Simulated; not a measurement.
# H4K2Cu2, r2SCAN: a self-consistent calculation at fixed positions

Program: an electronic-structure code (development build), plane waves with its own PAW datasets. The cell is a known structure type with other elements put in, at an estimated volume. It was generated, and needn't be a real material.

## Input

Lengths are in Å, energies in eV and positions fractional. Keys for the starting density, mixing and convergence are left out.

```yaml
crystal:
  lattice:
    - [4.874535, 0.0, 0.0]
    - [0.0, 4.874535, 0.0]
    - [0.0, 0.0, 7.553157]
  atoms:
    - { symbol: H, position: [0.1223, 0.5, 0.5] }
    - { symbol: H, position: [0.5, 0.1223, 0.0] }
    - { symbol: H, position: [0.8777, 0.5, 0.5] }
    - { symbol: H, position: [0.5, 0.8777, 0.0] }
    - { symbol: K, position: [0.0, 0.0, 0.25] }
    - { symbol: K, position: [0.0, 0.0, 0.75] }
    - { symbol: Cu, position: [0.5, 0.5, 0.0] }
    - { symbol: Cu, position: [0.5, 0.5, 0.5] }
kpoints:
  mp_grid: { grid: [4, 4, 3], shift: [0.5, 0.5, 0.5] }
magnetization:
  spin_polarized: false
scf:
  occupations: { method: fermi_dirac }
  lower_state_search: "off"
hamiltonian:
  pseudopotentials: { kind: paw }
  xc: r2scan
basis:
  ecutwfc: 500
```

## Result

- Free energy: -16408.3714 eV per cell, -2051.0464 eV per atom (its zero depends on the PAW datasets)
- Energy extrapolated to zero smearing: -16408.3693 eV per cell
- Valence electrons: 60
- k-points at the start of the run: 6
- Spin: not polarised

Electrons near each atom are the smooth valence density's integral over a sphere (radii in Å: H 0.66, K 1.40, Cu 1.40). The spheres may overlap, only waves up to 11 Å⁻¹ are summed, and the values aren't ionic charges.

| Atom | Electrons |
|---|---|
| H 1 | 0.62 |
| H 2 | 0.62 |
| H 3 | 0.62 |
| H 4 | 0.62 |
| K 5 | 7.77 |
| K 6 | 7.77 |
| Cu 7 | 18.24 |
| Cu 8 | 18.24 |

Long-wave Fourier components of the smooth valence density, as its integral over the cell times exp(-iG·r), in electrons:

| h k l | d, Å | Re | Im |
|---|---|---|---|
| 0 1 0 | 4.875 | -21.2 | 0.00 |
| 1 0 0 | 4.875 | -21.2 | 0.00 |
| 0 1 1 | 4.096 | 2.96 | 0.00 |
| 0 1 -1 | 4.096 | 2.96 | 0.00 |
| 1 0 1 | 4.096 | -2.96 | 0.00 |
| 1 0 -1 | 4.096 | -2.96 | 0.00 |
| 0 0 2 | 3.777 | 23.2 | 0.00 |
| 1 1 0 | 3.447 | 39.9 | 0.00 |
| 1 -1 0 | 3.447 | 39.9 | 0.00 |
| 0 1 2 | 2.985 | -39.6 | 0.00 |
| 0 1 -2 | 2.985 | -39.6 | 0.00 |
| 1 0 2 | 2.985 | -39.6 | 0.00 |
| 1 0 -2 | 2.985 | -39.6 | 0.00 |
| 1 1 2 | 2.546 | 16.6 | 0.00 |

This state isn't known to be the ground state.
